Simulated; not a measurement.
# SmB6, r2SCAN +U: a self-consistent calculation at fixed positions

Program: an electronic-structure code (development build), plane waves with its own PAW datasets. The cell is a known structure type with other elements put in, at an estimated volume. It was generated, and needn't be a real material.

## Input

Lengths are in Å, energies in eV and positions fractional. Keys for the starting density, mixing and convergence are left out.

```yaml
crystal:
  lattice:
    - [4.13404599, 0.0, 0.0]
    - [0.0, 4.13404599, 0.0]
    - [0.0, 0.0, 4.13404599]
  atoms:
    - { symbol: Sm, position: [0.0, 0.0, 0.0], spin: 5.0 }
    - { symbol: B, position: [0.1975, 0.5, 0.5] }
    - { symbol: B, position: [0.5, 0.1975, 0.5] }
    - { symbol: B, position: [0.8025, 0.5, 0.5] }
    - { symbol: B, position: [0.5, 0.8025, 0.5] }
    - { symbol: B, position: [0.5, 0.5, 0.1975] }
    - { symbol: B, position: [0.5, 0.5, 0.8025] }
kpoints:
  mp_grid: { grid: [4, 4, 4], shift: [0.5, 0.5, 0.5] }
magnetization:
  spin_polarized: true
scf:
  occupations: { method: fermi_dirac }
hamiltonian:
  pseudopotentials: { kind: paw }
  xc: r2scan
  hubbard:
    projectors: all-electron-ortho-atomic
    sites: [{ species: Sm, l: f, u_eff: 5.38 }]
basis:
  ecutwfc: 500
```

## Result

- Free energy: -9200.8804 eV per cell, -1314.4115 eV per atom (its zero depends on the PAW datasets)
- Energy extrapolated to zero smearing: -9200.8784 eV per cell
- Valence electrons: 34
- k-points at the start of the run: 4
- Spin: collinear
- Total spin moment of the cell: about 6.0 μB

Electrons near each atom are the smooth valence density's integral over a sphere (radii in Å: Sm 1.40, B 1.15). The spheres may overlap, only waves up to 11 Å⁻¹ are summed, and the values aren't ionic charges. The spin moments are the program's own, from other spheres that don't overlap.

| Atom | Electrons | Spin moment, μB |
|---|---|---|
| Sm 1 | 13.81 | 5.85 |
| B 2 | 3.60 | 0.00 |
| B 3 | 3.60 | 0.00 |
| B 4 | 3.60 | 0.00 |
| B 5 | 3.60 | 0.00 |
| B 6 | 3.60 | 0.00 |
| B 7 | 3.60 | 0.00 |

Eigenvalues of the Hubbard occupation matrices (spin up; spin down):

- Sm 1 4f: 0.01 0.98 0.98 0.98 0.99 0.99 0.99; 0.00 0.00 0.00 0.00 0.00 0.00 0.00

Long-wave Fourier components of the smooth valence density, as its integral over the cell times exp(-iG·r), in electrons:

| h k l | d, Å | Re | Im |
|---|---|---|---|
| 0 0 1 | 4.134 | 4.40 | 0.00 |
| 0 1 0 | 4.134 | 4.40 | 0.00 |
| 1 0 0 | 4.134 | 4.40 | 0.00 |
| 0 1 1 | 2.923 | 9.57 | 0.00 |
| 0 1 -1 | 2.923 | 9.57 | 0.00 |
| 1 0 1 | 2.923 | 9.57 | 0.00 |
| 1 0 -1 | 2.923 | 9.57 | 0.00 |
| 1 1 0 | 2.923 | 9.57 | 0.00 |
| 1 -1 0 | 2.923 | 9.57 | 0.00 |
| 1 1 1 | 2.387 | 8.82 | 0.00 |
| 1 1 -1 | 2.387 | 8.82 | 0.00 |
| 1 -1 1 | 2.387 | 8.82 | 0.00 |
| 1 -1 -1 | 2.387 | 8.82 | 0.00 |
| 0 0 2 | 2.067 | 7.06 | 0.00 |

This state isn't known to be the ground state. An open f shell has many self-consistent states, and a run often ends in a higher one.
